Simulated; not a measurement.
# Li4H4Rh, a composed functional: a self-consistent calculation at fixed positions

Program: an electronic-structure code (development build), plane waves with its own PAW datasets. The cell is strained, with displaced atoms. It was generated, and needn't be a real material.

## Input

Lengths are in Å, energies in eV and positions fractional. Keys for the starting density, mixing and convergence are left out.

```yaml
crystal:
  lattice:
    - [-0.028887, 0.046096, 4.055081]
    - [3.112494, -3.09263, 1.969768]
    - [3.208734, 3.159983, -2.014281]
  atoms:
    - { symbol: Li, position: [0.214035, 0.166504, 0.61194] }
    - { symbol: Li, position: [0.403681, 0.400535, 0.182954] }
    - { symbol: Li, position: [0.776208, 0.820751, 0.396739] }
    - { symbol: Li, position: [0.604892, 0.596178, 0.804291] }
    - { symbol: H, position: [0.279998, 0.787152, 0.349747] }
    - { symbol: H, position: [0.061698, 0.651237, 0.775017] }
    - { symbol: H, position: [0.706326, 0.228557, 0.635212] }
    - { symbol: H, position: [0.946531, 0.357528, 0.234381] }
    - { symbol: Rh, position: [0.009044, 0.00221, 0.990725] }
kpoints:
  mp_grid: { grid: [5, 4, 4], shift: [0.5, 0.0, 0.0] }
magnetization:
  spin_polarized: false
scf:
  occupations: { method: fermi_dirac }
  lower_state_search: "off"
hamiltonian:
  pseudopotentials: { kind: paw }
  xc: { exchange: { rpw86: 0.66, pbe: 0.34 }, correlation: vwn5 }
basis:
  ecutwfc: 420
```

## Result

- Free energy: -7386.1989 eV per cell, -820.6888 eV per atom (its zero depends on the PAW datasets)
- Energy extrapolated to zero smearing: -7386.1721 eV per cell
- Valence electrons: 33
- k-points at the start of the run: 42
- Spin: not polarised

Electrons near each atom are the smooth valence density's integral over a sphere (radii in Å: Li 1.40, H 0.66, Rh 1.40). The spheres may overlap, only waves up to 11 Å⁻¹ are summed, and the values aren't ionic charges.

| Atom | Electrons |
|---|---|
| Li 1 | 2.87 |
| Li 2 | 2.84 |
| Li 3 | 2.85 |
| Li 4 | 2.86 |
| H 5 | 0.70 |
| H 6 | 0.71 |
| H 7 | 0.71 |
| H 8 | 0.69 |
| Rh 9 | 16.28 |

Long-wave Fourier components of the smooth valence density, as its integral over the cell times exp(-iG·r), in electrons:

| h k l | d, Å | Re | Im |
|---|---|---|---|
| 0 0 1 | 4.509 | 11.1 | 0.92 |
| 0 1 0 | 4.413 | 11.4 | -0.13 |
| 1 0 0 | 3.445 | 10.5 | -0.62 |
| 1 0 -1 | 3.435 | 10.8 | -1.62 |
| 1 1 0 | 3.390 | 10.9 | -1.07 |
| 1 1 -1 | 3.374 | 10.5 | -1.28 |
| 0 1 1 | 3.160 | 8.47 | 0.44 |
| 0 1 -1 | 3.148 | 8.35 | -0.96 |
| 1 0 1 | 2.343 | 6.80 | -0.11 |
| 1 0 -2 | 2.334 | 12.3 | -1.48 |
| 1 -1 0 | 2.330 | 12.3 | -0.62 |
| 1 -1 -1 | 2.329 | 6.21 | -0.98 |
| 1 1 1 | 2.328 | 12.5 | 0.18 |
| 1 1 -2 | 2.312 | 6.42 | -0.97 |

This state isn't known to be the ground state.
